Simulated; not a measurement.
# Ca2, a composed functional: a self-consistent calculation at fixed positions

Program: an electronic-structure code (development build), plane waves with its own PAW datasets. The cell is a known structure type with other elements put in, then strained and with its atoms displaced. It was generated, and needn't be a real material.

## Input

Lengths are in Å, energies in eV and positions fractional. Keys for the starting density, mixing and convergence are left out.

```yaml
crystal:
  lattice:
    - [1.929479, 3.324477, -0.010685]
    - [-1.848816, 3.277906, 0.008375]
    - [-0.030961, -0.002167, 6.230545]
  atoms:
    - { symbol: Ca, position: [0.188843, 0.484577, 0.225726] }
    - { symbol: Ca, position: [0.576424, 0.718155, 0.756402] }
kpoints:
  mp_grid: { grid: [5, 6, 3], shift: [0.5, 0.5, 0.0] }
magnetization:
  spin_polarized: false
scf:
  occupations: { method: fermi_dirac }
  lower_state_search: "off"
hamiltonian:
  pseudopotentials: { kind: paw }
  xc:
    exchange: { pbe: { weight: 1.0, kappa: 1.191, mu: 0.1177 } }
    correlation: pbesol
basis:
  ecutwfc: 420
```

## Result

- Free energy: -3585.9180 eV per cell, -1792.9590 eV per atom (its zero depends on the PAW datasets)
- Energy extrapolated to zero smearing: -3585.8711 eV per cell
- Valence electrons: 20
- k-points at the start of the run: 45
- Spin: not polarised

Electrons near each atom are the smooth valence density's integral over a sphere (radii in Å: Ca 1.40). The spheres may overlap, only waves up to 11 Å⁻¹ are summed, and the values aren't ionic charges.

| Atom | Electrons |
|---|---|
| Ca 1 | 8.37 |
| Ca 2 | 8.37 |

Long-wave Fourier components of the smooth valence density, as its integral over the cell times exp(-iG·r), in electrons:

| h k l | d, Å | Re | Im |
|---|---|---|---|
| 0 0 1 | 6.230 | 1.63 | 0.09 |
| 1 0 0 | 3.314 | -3.03 | -2.75 |
| 1 1 0 | 3.300 | -4.36 | -0.44 |
| 0 1 0 | 3.244 | -6.97 | 5.15 |
| 0 0 2 | 3.115 | -11.1 | -1.25 |
| 1 0 -1 | 2.937 | 7.64 | 6.19 |
| 1 1 -1 | 2.917 | -10.4 | -0.46 |
| 1 1 1 | 2.916 | 9.54 | 1.51 |
| 1 0 1 | 2.915 | -7.35 | -7.47 |
| 0 1 1 | 2.887 | -6.63 | 4.35 |
| 0 1 -1 | 2.868 | 4.93 | -4.09 |
| 1 0 -2 | 2.280 | 3.62 | 2.62 |
| 1 1 -2 | 2.266 | 1.62 | -0.02 |
| 1 1 2 | 2.265 | 4.53 | 0.98 |

This state isn't known to be the ground state.
